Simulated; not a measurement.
# O7Ca3Mn2, revPBE +U: a self-consistent calculation at fixed positions

Program: an electronic-structure code (development build), plane waves with its own PAW datasets. The cell matches entry 1533328 of the Crystallography Open Database, at 0.991 times its volume per atom.

## Input

Lengths are in Å, energies in eV and positions fractional. Keys for the starting density, mixing and convergence are left out.

```yaml
crystal:
  lattice:
    - [0.0, 3.6849, 0.0]
    - [3.6849, 0.0, 0.0]
    - [1.84245, 1.84245, -9.715177]
  atoms:
    - { symbol: O, position: [0.0, 0.0, 0.0] }
    - { symbol: Ca, position: [0.3114, 0.3114, 0.3772] }
    - { symbol: Ca, position: [0.6886, 0.6886, 0.6228] }
    - { symbol: O, position: [0.5872, 0.0872, 0.8256] }
    - { symbol: O, position: [0.0872, 0.5872, 0.8256] }
    - { symbol: O, position: [0.4128, 0.9128, 0.1744] }
    - { symbol: O, position: [0.9128, 0.4128, 0.1744] }
    - { symbol: Mn, position: [0.0987, 0.0987, 0.8026] }
    - { symbol: Mn, position: [0.9013, 0.9013, 0.1974] }
    - { symbol: O, position: [0.1999, 0.1999, 0.6002] }
    - { symbol: O, position: [0.8001, 0.8001, 0.3998] }
    - { symbol: Ca, position: [0.5, 0.5, 0.0] }
kpoints:
  mp_grid: { grid: [5, 5, 2], shift: [0.0, 0.0, 0.0] }
magnetization:
  spin_polarized: false
scf:
  occupations: { method: gaussian, width: 0.056 }
  lower_state_search: "off"
hamiltonian:
  pseudopotentials: { kind: paw }
  xc: revpbe
  hubbard:
    projectors: all-electron-ortho-atomic
    sites: [{ species: Mn, l: d, u: 3.66, j: 0.46 }]
basis:
  ecutwfc: 420
```

## Result

- Free energy: -17245.5349 eV per cell, -1437.1279 eV per atom (its zero depends on the PAW datasets)
- Energy extrapolated to zero smearing: -17245.5235 eV per cell
- Valence electrons: 102
- k-points at the start of the run: 18
- Spin: not polarised

Electrons near each atom are the smooth valence density's integral over a sphere (radii in Å: O 0.95, Ca 1.40, Mn 1.40). The spheres may overlap, only waves up to 11 Å⁻¹ are summed, and the values aren't ionic charges.

| Atom | Electrons |
|---|---|
| O 1 | 5.72 |
| Ca 2 | 8.55 |
| Ca 3 | 8.55 |
| O 4 | 5.74 |
| O 5 | 5.74 |
| O 6 | 5.74 |
| O 7 | 5.74 |
| Mn 8 | 16.20 |
| Mn 9 | 16.20 |
| O 10 | 5.68 |
| O 11 | 5.68 |
| Ca 12 | 8.54 |

Eigenvalues of the Hubbard occupation matrices (for one spin):

- Mn 8 3d: 0.34 0.36 0.56 0.71 0.71
- Mn 9 3d: 0.34 0.36 0.56 0.71 0.71

Long-wave Fourier components of the smooth valence density, as its integral over the cell times exp(-iG·r), in electrons:

| h k l | d, Å | Re | Im |
|---|---|---|---|
| 0 0 1 | 9.715 | 12.4 | 0.00 |
| 0 0 2 | 4.858 | -15.6 | 0.00 |
| 0 1 0 | 3.620 | 15.1 | 0.00 |
| 0 1 1 | 3.620 | 15.1 | 0.00 |
| 1 0 0 | 3.620 | 15.1 | 0.00 |
| 1 0 1 | 3.620 | 15.1 | 0.00 |
| 0 0 3 | 3.238 | -14.6 | 0.00 |
| 0 1 2 | 3.203 | -4.12 | 0.00 |
| 0 1 -1 | 3.203 | -4.12 | 0.00 |
| 1 0 2 | 3.203 | -4.12 | 0.00 |
| 1 0 -1 | 3.203 | -4.12 | 0.00 |
| 0 1 3 | 2.674 | -21.1 | 0.00 |
| 0 1 -2 | 2.674 | -21.1 | 0.00 |
| 1 0 3 | 2.674 | -21.1 | 0.00 |

A later search on this cell and these settings reached a state 3.1 meV per atom lower, so the state above isn't the ground state.
